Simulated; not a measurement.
# Cu2O7Pr4, PBE +U: a self-consistent calculation at fixed positions

Program: an electronic-structure code (development build), plane waves with its own PAW datasets. The cell is a crystal's, with a point defect. It was generated, and needn't be a real material.

## Input

Lengths are in Å, energies in eV and positions fractional. Keys for the starting density, mixing and convergence are left out.

```yaml
crystal:
  lattice:
    - [0.0506, 7.853428, 0.04001]
    - [4.052579, 0.0253, 0.02668]
    - [1.997811, 1.945167, -6.118144]
  atoms:
    - { symbol: Cu, position: [0.998719, 0.994768, 0.994521], spin: 1.0 }
    - { symbol: Cu, position: [0.487904, 0.977706, 0.023133], spin: 1.0 }
    - { symbol: O, position: [0.250237, 0.004413, 0.996367] }
    - { symbol: O, position: [0.004124, 0.496575, 0.003521] }
    - { symbol: O, position: [0.496832, 0.496815, 0.998867] }
    - { symbol: O, position: [0.37426, 0.253791, 0.506499] }
    - { symbol: O, position: [0.870464, 0.255451, 0.510081] }
    - { symbol: O, position: [0.132193, 0.759296, 0.496888] }
    - { symbol: O, position: [0.627433, 0.733725, 0.500212] }
    - { symbol: Pr, position: [0.179919, 0.3482, 0.300347], spin: -2.0 }
    - { symbol: Pr, position: [0.665775, 0.345597, 0.293396], spin: -2.0 }
    - { symbol: Pr, position: [0.321862, 0.648031, 0.697359], spin: -2.0 }
    - { symbol: Pr, position: [0.828514, 0.65291, 0.712433], spin: -2.0 }
kpoints:
  mp_grid: { grid: [3, 5, 3], shift: [0.5, 0.0, 0.5] }
magnetization:
  spin_polarized: true
scf:
  occupations: { method: fermi_dirac, width: 0.0124 }
hamiltonian:
  pseudopotentials: { kind: paw }
  xc: pbe
  hubbard:
    sites:
      - { species: Cu, l: d, u_eff: 2.32 }
      - { species: Pr, l: f, u_eff: 5.41 }
    projectors: all-electron-ortho-atomic
total_charge: -1
basis:
  ecutwfc: 420
```

## Result

- Free energy: -44958.7764 eV per cell, -3458.3674 eV per atom (its zero depends on the PAW datasets)
- Energy extrapolated to zero smearing: -44958.7758 eV per cell
- Valence electrons: 133
- k-points at the start of the run: 23
- Spin: collinear
- Total spin moment of the cell: about -8.2 μB

Electrons near each atom are the smooth valence density's integral over a sphere (radii in Å: Cu 1.40, O 0.95, Pr 1.40). The spheres may overlap, only waves up to 11 Å⁻¹ are summed, and the values aren't ionic charges. The spin moments are the program's own, from other spheres that don't overlap.

| Atom | Electrons | Spin moment, μB |
|---|---|---|
| Cu 1 | 18.81 | -0.01 |
| Cu 2 | 18.90 | -0.01 |
| O 3 | 5.68 | 0.01 |
| O 4 | 5.64 | 0.00 |
| O 5 | 5.65 | 0.00 |
| O 6 | 5.77 | 0.02 |
| O 7 | 5.71 | 0.02 |
| O 8 | 5.76 | 0.02 |
| O 9 | 5.72 | 0.02 |
| Pr 10 | 10.49 | -1.87 |
| Pr 11 | 10.47 | -1.88 |
| Pr 12 | 10.51 | -1.86 |
| Pr 13 | 10.45 | -1.90 |

Long-wave Fourier components of the smooth valence density, as its integral over the cell times exp(-iG·r), in electrons:

| h k l | d, Å | Re | Im |
|---|---|---|---|
| 1 0 0 | 7.502 | -0.65 | -7.93 |
| 0 0 1 | 6.141 | 17.8 | -1.37 |
| 1 0 1 | 5.639 | 0.21 | -1.41 |
| 1 0 -1 | 4.184 | 1.18 | -9.26 |
| 0 1 0 | 3.863 | 8.93 | 2.25 |
| 0 1 1 | 3.833 | 9.69 | 0.78 |
| 2 0 0 | 3.751 | 18.7 | 2.47 |
| 2 0 1 | 3.729 | 18.9 | 0.50 |
| 1 1 1 | 3.572 | -0.74 | -4.62 |
| 1 -1 0 | 3.549 | 0.87 | -4.79 |
| 1 1 0 | 3.331 | 0.91 | -6.60 |
| 1 -1 -1 | 3.274 | 0.00 | -6.41 |
| 1 0 2 | 3.192 | 0.29 | -0.97 |
| 0 0 2 | 3.070 | 41.8 | -3.72 |

This state isn't known to be the ground state. An open f shell has many self-consistent states, and a run often ends in a higher one.
